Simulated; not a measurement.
# Ir6Hf2B8, PBE: a self-consistent calculation at fixed positions

Program: an electronic-structure code (development build), plane waves with its own PAW datasets. The cell is strained, with displaced atoms. It was generated, and needn't be a real material.

## Input

Lengths are in Å, energies in eV and positions fractional. Keys for the starting density, mixing and convergence are left out.

```yaml
crystal:
  lattice:
    - [7.558308, -0.038073, -0.158942]
    - [-3.812126, 6.444906, -0.124824]
    - [-0.073428, -0.10898, 3.633556]
  atoms:
    - { symbol: Ir, position: [0.08976, 0.351522, 0.231062] }
    - { symbol: Ir, position: [0.756493, 0.076703, 0.771542] }
    - { symbol: Ir, position: [0.654139, 0.74148, 0.247521] }
    - { symbol: Ir, position: [0.95339, 0.700195, 0.765206] }
    - { symbol: Ir, position: [0.237934, 0.949837, 0.293075] }
    - { symbol: Ir, position: [0.334706, 0.241576, 0.783661] }
    - { symbol: Hf, position: [0.360651, 0.682215, 0.770011] }
    - { symbol: Hf, position: [0.666486, 0.316518, 0.263375] }
    - { symbol: B, position: [0.998236, 0.005306, 0.040688] }
    - { symbol: B, position: [0.999598, 0.011267, 0.474517] }
    - { symbol: B, position: [0.404423, 0.457483, 0.206926] }
    - { symbol: B, position: [0.972314, 0.396351, 0.720385] }
    - { symbol: B, position: [0.566731, 0.957818, 0.295748] }
    - { symbol: B, position: [0.639093, 0.585755, 0.694813] }
    - { symbol: B, position: [0.053187, 0.598678, 0.29835] }
    - { symbol: B, position: [0.454413, 0.058596, 0.761742] }
kpoints:
  mp_grid: { grid: [3, 3, 5], shift: [0.5, 0.0, 0.0] }
magnetization:
  spin_polarized: false
scf:
  occupations: { method: fermi_dirac }
  lower_state_search: "off"
hamiltonian:
  pseudopotentials: { kind: paw }
  xc: pbe
basis:
  ecutwfc: 420
```

## Result

- Free energy: -104306.1241 eV per cell, -6519.1328 eV per atom (its zero depends on the PAW datasets)
- Energy extrapolated to zero smearing: -104306.0379 eV per cell
- Valence electrons: 178
- k-points at the start of the run: 23
- Spin: not polarised

Electrons near each atom are the smooth valence density's integral over a sphere (radii in Å: Ir 1.40, Hf 1.40, B 1.15). The spheres may overlap, only waves up to 11 Å⁻¹ are summed, and the values aren't ionic charges.

| Atom | Electrons |
|---|---|
| Ir 1 | 16.59 |
| Ir 2 | 16.50 |
| Ir 3 | 16.73 |
| Ir 4 | 16.35 |
| Ir 5 | 16.47 |
| Ir 6 | 16.51 |
| Hf 7 | 24.22 |
| Hf 8 | 24.15 |
| B 9 | 3.28 |
| B 10 | 3.21 |
| B 11 | 3.41 |
| B 12 | 3.21 |
| B 13 | 3.26 |
| B 14 | 3.21 |
| B 15 | 3.20 |
| B 16 | 3.30 |

Long-wave Fourier components of the smooth valence density, as its integral over the cell times exp(-iG·r), in electrons:

| h k l | d, Å | Re | Im |
|---|---|---|---|
| 1 -1 0 | 6.544 | -8.90 | 1.41 |
| 1 0 0 | 6.475 | -12.7 | -1.50 |
| 0 1 0 | 6.417 | -4.10 | -0.12 |
| 2 -1 0 | 3.777 | 3.40 | -10.0 |
| 1 -2 0 | 3.742 | 15.7 | -11.8 |
| 1 1 0 | 3.703 | 10.4 | -0.06 |
| 0 0 1 | 3.626 | 3.02 | -0.70 |
| 2 -2 0 | 3.272 | -37.4 | -1.91 |
| 1 0 -1 | 3.258 | -16.7 | -0.49 |
| 0 1 -1 | 3.244 | 18.5 | -3.98 |
| 2 0 0 | 3.238 | -20.7 | -3.72 |
| 0 2 0 | 3.208 | -33.8 | -2.17 |
| 1 -1 -1 | 3.178 | 18.8 | 6.11 |
| 1 -1 1 | 3.166 | -13.4 | 6.46 |

This state isn't known to be the ground state.
